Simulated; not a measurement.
# Zn3LiLu, RPBE: a self-consistent calculation at fixed positions

Program: an electronic-structure code (development build), plane waves with its own PAW datasets. The cell is a known structure type with other elements put in, at an estimated volume. It was generated, and needn't be a real material.

## Input

Lengths are in Å, energies in eV and positions fractional. Keys for the starting density, mixing and convergence are left out.

```yaml
crystal:
  lattice:
    - [4.062159, 0.0, 0.0]
    - [0.0, 4.062159, 0.0]
    - [0.0, 0.0, 4.062159]
  atoms:
    - { symbol: Zn, position: [0.5, 0.0, 0.0] }
    - { symbol: Zn, position: [0.0, 0.5, 0.0] }
    - { symbol: Zn, position: [0.0, 0.0, 0.5] }
    - { symbol: Li, position: [0.0, 0.0, 0.0] }
    - { symbol: Lu, position: [0.5, 0.5, 0.5] }
kpoints:
  mp_grid: { grid: [5, 5, 5], shift: [0.0, 0.0, 0.0] }
magnetization:
  spin_polarized: false
scf:
  occupations: { method: fermi_dirac }
  lower_state_search: "off"
hamiltonian:
  pseudopotentials: { kind: paw }
  xc: rpbe
basis:
  ecutwfc: 420
```

## Result

- Free energy: -24921.7248 eV per cell, -4984.3450 eV per atom (its zero depends on the PAW datasets)
- Energy extrapolated to zero smearing: -24921.6971 eV per cell
- Valence electrons: 64
- k-points at the start of the run: 10
- Spin: not polarised

Electrons near each atom are the smooth valence density's integral over a sphere (radii in Å: Zn 1.40, Li 1.40, Lu 1.40). The spheres may overlap, only waves up to 11 Å⁻¹ are summed, and the values aren't ionic charges.

| Atom | Electrons |
|---|---|
| Zn 1 | 11.48 |
| Zn 2 | 11.48 |
| Zn 3 | 11.48 |
| Li 4 | 5.05 |
| Lu 5 | 22.89 |

Long-wave Fourier components of the smooth valence density, as its integral over the cell times exp(-iG·r), in electrons:

| h k l | d, Å | Re | Im |
|---|---|---|---|
| 0 0 1 | 4.062 | -7.93 | 0.00 |
| 0 1 0 | 4.062 | -7.93 | 0.00 |
| 1 0 0 | 4.062 | -7.93 | 0.00 |
| 0 1 1 | 2.872 | 10.4 | 0.00 |
| 0 1 -1 | 2.872 | 10.4 | 0.00 |
| 1 0 1 | 2.872 | 10.4 | 0.00 |
| 1 0 -1 | 2.872 | 10.4 | 0.00 |
| 1 1 0 | 2.872 | 10.4 | 0.00 |
| 1 -1 0 | 2.872 | 10.4 | 0.00 |
| 1 1 1 | 2.345 | -34.3 | 0.00 |
| 1 1 -1 | 2.345 | -34.3 | 0.00 |
| 1 -1 1 | 2.345 | -34.3 | 0.00 |
| 1 -1 -1 | 2.345 | -34.3 | 0.00 |
| 0 0 2 | 2.031 | 33.4 | 0.00 |

This state isn't known to be the ground state.
